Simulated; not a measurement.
# Pb2Bi2Cl2O4, a composed functional: a self-consistent calculation at fixed positions

Program: an electronic-structure code (development build), plane waves with its own PAW datasets. The cell matches entry 9012425 of the Crystallography Open Database, at 1.009 times its volume per atom.

## Input

Lengths are in Å, energies in eV and positions fractional. Keys for the starting density, mixing and convergence are left out.

```yaml
crystal:
  lattice:
    - [-5.644321, 0.0, 0.0]
    - [0.0, -5.592161, 0.0]
    - [2.822161, 0.0, 6.231623]
  atoms:
    - { symbol: Pb, position: [0.385, 0.75, 0.77] }
    - { symbol: Pb, position: [0.615, 0.25, 0.23] }
    - { symbol: Bi, position: [0.09, 0.75, 0.18] }
    - { symbol: Bi, position: [0.91, 0.25, 0.82] }
    - { symbol: Cl, position: [0.75, 0.75, 0.5] }
    - { symbol: Cl, position: [0.25, 0.25, 0.5] }
    - { symbol: O, position: [0.75, 0.0, 0.0] }
    - { symbol: O, position: [0.25, 0.5, 0.0] }
    - { symbol: O, position: [0.25, 0.0, 0.0] }
    - { symbol: O, position: [0.75, 0.5, 0.0] }
kpoints:
  mp_grid: { grid: [2, 2, 2], shift: [0, 0, 0] }
magnetization:
  spin_polarized: false
scf:
  occupations: { method: cold, width: 0.0783 }
hamiltonian:
  pseudopotentials: { kind: paw }
  xc: { preset: r2scan0, exx: 0.207 }
basis:
  ecutwfc: 500
```

## Result

The hybrid ran on the mesh above. Its free energy and density were then corrected to a 4×3×3 mesh, by adding the change that an r2SCAN run showed between the two meshes.

- Free energy: -53098.0264 eV per cell, -5309.8026 eV per atom (its zero depends on the PAW datasets)
- Valence electrons: 96
- k-points at the start of the run: 6
- Spin: not polarised

Electrons near each atom are the smooth valence density's integral over a sphere (radii in Å: Pb 1.40, Bi 1.40, Cl 1.28, O 0.95). The spheres may overlap, only waves up to 11 Å⁻¹ are summed, and the values aren't ionic charges.

| Atom | Electrons |
|---|---|
| Pb 1 | 11.80 |
| Pb 2 | 11.80 |
| Bi 3 | 12.61 |
| Bi 4 | 12.61 |
| Cl 5 | 6.22 |
| Cl 6 | 6.22 |
| O 7 | 5.67 |
| O 8 | 5.67 |
| O 9 | 5.67 |
| O 10 | 5.67 |

Long-wave Fourier components of the smooth valence density, as its integral over the cell times exp(-iG·r), in electrons:

| h k l | d, Å | Re | Im |
|---|---|---|---|
| 0 0 1 | 6.232 | 24.1 | 0.00 |
| 1 0 0 | 5.142 | 3.11 | 0.00 |
| 1 0 -1 | 5.142 | 3.11 | 0.00 |
| 0 1 1 | 4.162 | -0.73 | 0.00 |
| 0 1 -1 | 4.162 | 0.73 | 0.00 |
| 1 1 0 | 3.785 | 13.1 | 0.00 |
| 1 1 -1 | 3.785 | -13.1 | 0.00 |
| 1 -1 0 | 3.785 | -13.1 | 0.00 |
| 1 -1 -1 | 3.785 | 13.1 | 0.00 |
| 1 0 1 | 3.346 | 7.09 | 0.00 |
| 1 0 -2 | 3.346 | 7.09 | 0.00 |
| 0 0 2 | 3.116 | 0.63 | 0.00 |
| 1 1 1 | 2.871 | 33.2 | 0.00 |
| 1 1 -2 | 2.871 | -33.2 | 0.00 |

This state isn't known to be the ground state.
